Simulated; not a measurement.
# Ba2CaTlO6, a composed functional: a self-consistent calculation at fixed positions

Program: an electronic-structure code (development build), plane waves with its own PAW datasets. The cell is a known structure type with other elements put in, at an estimated volume. It was generated, and needn't be a real material.

## Input

Lengths are in Å, energies in eV and positions fractional. Keys for the starting density, mixing and convergence are left out.

```yaml
crystal:
  lattice:
    - [0.0, 4.312214, 4.312214]
    - [4.312214, 0.0, 4.312214]
    - [4.312214, 4.312214, 0.0]
  atoms:
    - { symbol: Ba, position: [0.25, 0.25, 0.25] }
    - { symbol: Ba, position: [0.75, 0.75, 0.75] }
    - { symbol: Ca, position: [0.5, 0.5, 0.5] }
    - { symbol: Tl, position: [0.0, 0.0, 0.0] }
    - { symbol: O, position: [0.767, 0.233, 0.233] }
    - { symbol: O, position: [0.233, 0.767, 0.233] }
    - { symbol: O, position: [0.233, 0.767, 0.767] }
    - { symbol: O, position: [0.767, 0.233, 0.767] }
    - { symbol: O, position: [0.233, 0.233, 0.767] }
    - { symbol: O, position: [0.767, 0.767, 0.233] }
kpoints:
  mp_grid: { grid: [2, 2, 2], shift: [0, 0, 0] }
magnetization:
  spin_polarized: false
scf:
  occupations: { method: fermi_dirac }
hamiltonian:
  pseudopotentials: { kind: paw }
  xc:
    exchange: pbe
    correlation: pbe
    exx: [{ coeff: 0.351, omega: 0.726 }, { coeff: 0.084 }]
basis:
  ecutwfc: 420
```

## Result

The hybrid ran on the mesh above. Its free energy and density were then corrected to a 4×4×4 mesh, by adding the change that a PBE run showed between the two meshes.

- Free energy: -28577.9214 eV per cell, -2857.7921 eV per atom (its zero depends on the PAW datasets)
- Valence electrons: 79
- k-points at the start of the run: 3
- Spin: not polarised

Electrons near each atom are the smooth valence density's integral over a sphere (radii in Å: Ba 1.40, Ca 1.40, Tl 1.40, O 0.95). The spheres may overlap, only waves up to 11 Å⁻¹ are summed, and the values aren't ionic charges.

| Atom | Electrons |
|---|---|
| Ba 1 | 7.29 |
| Ba 2 | 7.29 |
| Ca 3 | 8.63 |
| Tl 4 | 12.16 |
| O 5 | 5.63 |
| O 6 | 5.63 |
| O 7 | 5.63 |
| O 8 | 5.63 |
| O 9 | 5.63 |
| O 10 | 5.63 |

Long-wave Fourier components of the smooth valence density, as its integral over the cell times exp(-iG·r), in electrons:

| h k l | d, Å | Re | Im |
|---|---|---|---|
| 0 0 1 | 4.979 | 5.69 | 0.00 |
| 0 1 0 | 4.979 | 5.69 | 0.00 |
| 1 0 0 | 4.979 | 5.69 | 0.00 |
| 1 1 1 | 4.979 | 5.69 | 0.00 |
| 0 1 1 | 4.312 | 15.8 | 0.00 |
| 1 0 1 | 4.312 | 15.8 | 0.00 |
| 1 1 0 | 4.312 | 15.8 | 0.00 |
| 0 1 -1 | 3.049 | 10.7 | 0.00 |
| 1 0 -1 | 3.049 | 10.7 | 0.00 |
| 1 1 2 | 3.049 | 10.7 | 0.00 |
| 1 2 1 | 3.049 | 10.7 | 0.00 |
| 1 -1 0 | 3.049 | 10.7 | 0.00 |
| 2 1 1 | 3.049 | 10.7 | 0.00 |
| 0 1 2 | 2.600 | -0.06 | 0.00 |

This state isn't known to be the ground state.
